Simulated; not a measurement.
# Tm2Hg2, PBE: a self-consistent calculation at fixed positions

Program: an electronic-structure code (development build), plane waves with its own PAW datasets. The cell is strained, with displaced atoms. It was generated, and needn't be a real material.

## Input

Lengths are in Å, energies in eV and positions fractional. Keys for the starting density, mixing and convergence are left out.

```yaml
crystal:
  lattice:
    - [3.568178, 0.086578, -3.442739]
    - [0.081844, 3.734339, -0.004734]
    - [3.762645, 0.077111, 3.637206]
  atoms:
    - { symbol: Tm, position: [0.026797, 0.49677, 0.485714] }
    - { symbol: Tm, position: [0.541333, 0.475787, 0.907257] }
    - { symbol: Hg, position: [0.032093, 0.047275, 0.957018] }
    - { symbol: Hg, position: [0.541789, 0.914899, 0.487076] }
kpoints:
  mp_grid: { grid: [4, 5, 4], shift: [0.0, 0.0, 0.0] }
magnetization:
  spin_polarized: false
scf:
  occupations: { method: fermi_dirac }
  lower_state_search: "off"
hamiltonian:
  pseudopotentials: { kind: paw }
  xc: pbe
basis:
  ecutwfc: 420
```

## Result

- Free energy: -53451.1389 eV per cell, -13362.7847 eV per atom (its zero depends on the PAW datasets)
- Energy extrapolated to zero smearing: -53450.7796 eV per cell
- Valence electrons: 86
- k-points at the start of the run: 42
- Spin: not polarised

Electrons near each atom are the smooth valence density's integral over a sphere (radii in Å: Tm 1.40, Hg 1.40). The spheres may overlap, only waves up to 11 Å⁻¹ are summed, and the values aren't ionic charges.

| Atom | Electrons |
|---|---|
| Tm 1 | 20.95 |
| Tm 2 | 20.99 |
| Hg 3 | 18.72 |
| Hg 4 | 18.77 |

Long-wave Fourier components of the smooth valence density, as the integral over the cell of the density times exp(-iG·r), in electrons:

| h k l | d, Å | Re | Im |
|---|---|---|---|
| 0 0 1 | 5.229 | -3.75 | 12.3 |
| 1 0 0 | 4.953 | 0.61 | 2.75 |
| 0 1 0 | 3.732 | -8.50 | 0.14 |
| 1 0 1 | 3.659 | -5.35 | -5.81 |
| 1 0 -1 | 3.536 | -2.13 | 6.03 |
| 0 1 1 | 3.079 | 6.39 | -16.7 |
| 1 1 0 | 3.029 | -0.98 | -8.81 |
| 0 1 -1 | 2.997 | 0.72 | -6.73 |
| 1 -1 0 | 2.934 | 2.63 | 6.64 |
| 1 1 1 | 2.672 | 49.2 | 7.21 |
| 0 0 2 | 2.614 | 40.1 | 23.3 |
| 1 1 -1 | 2.572 | 43.2 | -17.9 |
| 1 -1 -1 | 2.561 | 38.9 | -26.0 |
| 1 -1 1 | 2.556 | 46.2 | -2.17 |

This state isn't known to be the ground state. Spin polarisation was switched off, and a magnetic state may lie much lower.
